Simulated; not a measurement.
# Mo2Cl10, r2SCAN: a self-consistent calculation at fixed positions

Program: an electronic-structure code (development build), plane waves with its own PAW datasets. The cell is a slab in vacuum. It was generated, and needn't be a real material.

## Input

Lengths are in Å, energies in eV and positions fractional. Keys for the starting density, mixing and convergence are left out.

```yaml
crystal:
  lattice:
    - [6.370288, 0.0, 0.0]
    - [3.203541, 5.892394, 0.0]
    - [0.0, 0.0, 24.56169117]
  atoms:
    - { symbol: Mo, position: [0.02534, 0.275784, 0.53340644] }
    - { symbol: Mo, position: [0.145, 0.085787, 0.38720883] }
    - { symbol: Cl, position: [0.340164, 0.9681, 0.4740422] }
    - { symbol: Cl, position: [0.829228, 0.400198, 0.44354316] }
    - { symbol: Cl, position: [0.24409, 0.484703, 0.51008133] }
    - { symbol: Cl, position: [0.929531, 0.881585, 0.41172357] }
    - { symbol: Cl, position: [0.858498, 0.044254, 0.54129528] }
    - { symbol: Cl, position: [0.327555, 0.316767, 0.3811442] }
    - { symbol: Cl, position: [0.718748, 0.564682, 0.57563712] }
    - { symbol: Cl, position: [0.450073, 0.781386, 0.34606738] }
    - { symbol: Cl, position: [0.251077, 0.150389, 0.60710569] }
    - { symbol: Cl, position: [0.153466, 0.691843, 0.65393263] }
kpoints:
  mp_grid: { grid: [3, 3, 1], shift: [0.0, 0.0, 0.0] }
magnetization:
  spin_polarized: false
scf:
  occupations: { method: cold, width: 0.172 }
  lower_state_search: "off"
hamiltonian:
  pseudopotentials: { kind: paw }
  xc: r2scan
efield:
  axis: 3
  dipole_correction: true
basis:
  ecutwfc: 500
```

## Result

- Free energy: -20778.1750 eV per cell, -1731.5146 eV per atom (its zero depends on the PAW datasets)
- Energy extrapolated to zero smearing: -20778.1833 eV per cell
- Valence electrons: 98
- k-points at the start of the run: 5
- Spin: not polarised

Electrons near each atom are the smooth valence density's integral over a sphere (radii in Å: Mo 1.40, Cl 1.28). The spheres may overlap, only waves up to 11 Å⁻¹ are summed, and the values aren't ionic charges.

| Atom | Electrons |
|---|---|
| Mo 1 | 12.62 |
| Mo 2 | 12.42 |
| Cl 3 | 6.23 |
| Cl 4 | 6.25 |
| Cl 5 | 6.14 |
| Cl 6 | 6.14 |
| Cl 7 | 6.18 |
| Cl 8 | 6.17 |
| Cl 9 | 6.17 |
| Cl 10 | 6.23 |
| Cl 11 | 6.17 |
| Cl 12 | 5.96 |

Long-wave Fourier components of the smooth valence density, as the integral over the cell of the density times exp(-iG·r), in electrons:

| h k l | d, Å | Re | Im |
|---|---|---|---|
| 0 0 1 | 24.562 | -81.3 | -8.21 |
| 0 0 2 | 12.281 | 42.2 | 10.8 |
| 0 0 3 | 8.187 | -4.20 | -5.69 |
| 0 0 4 | 6.140 | -14.5 | -4.54 |
| 0 1 0 | 5.892 | 7.68 | -14.0 |
| 0 1 1 | 5.730 | -7.05 | 6.67 |
| 0 1 -1 | 5.730 | -4.19 | 23.9 |
| 1 1 0 | 5.611 | -2.79 | -23.6 |
| 1 0 0 | 5.597 | 20.7 | -21.1 |
| 1 1 1 | 5.470 | -4.04 | 20.2 |
| 1 1 -1 | 5.470 | 10.3 | 20.7 |
| 1 0 1 | 5.457 | -23.3 | 18.9 |
| 1 0 -1 | 5.457 | -15.5 | 10.5 |
| 0 1 2 | 5.312 | 1.38 | -4.19 |

This state isn't known to be the ground state.
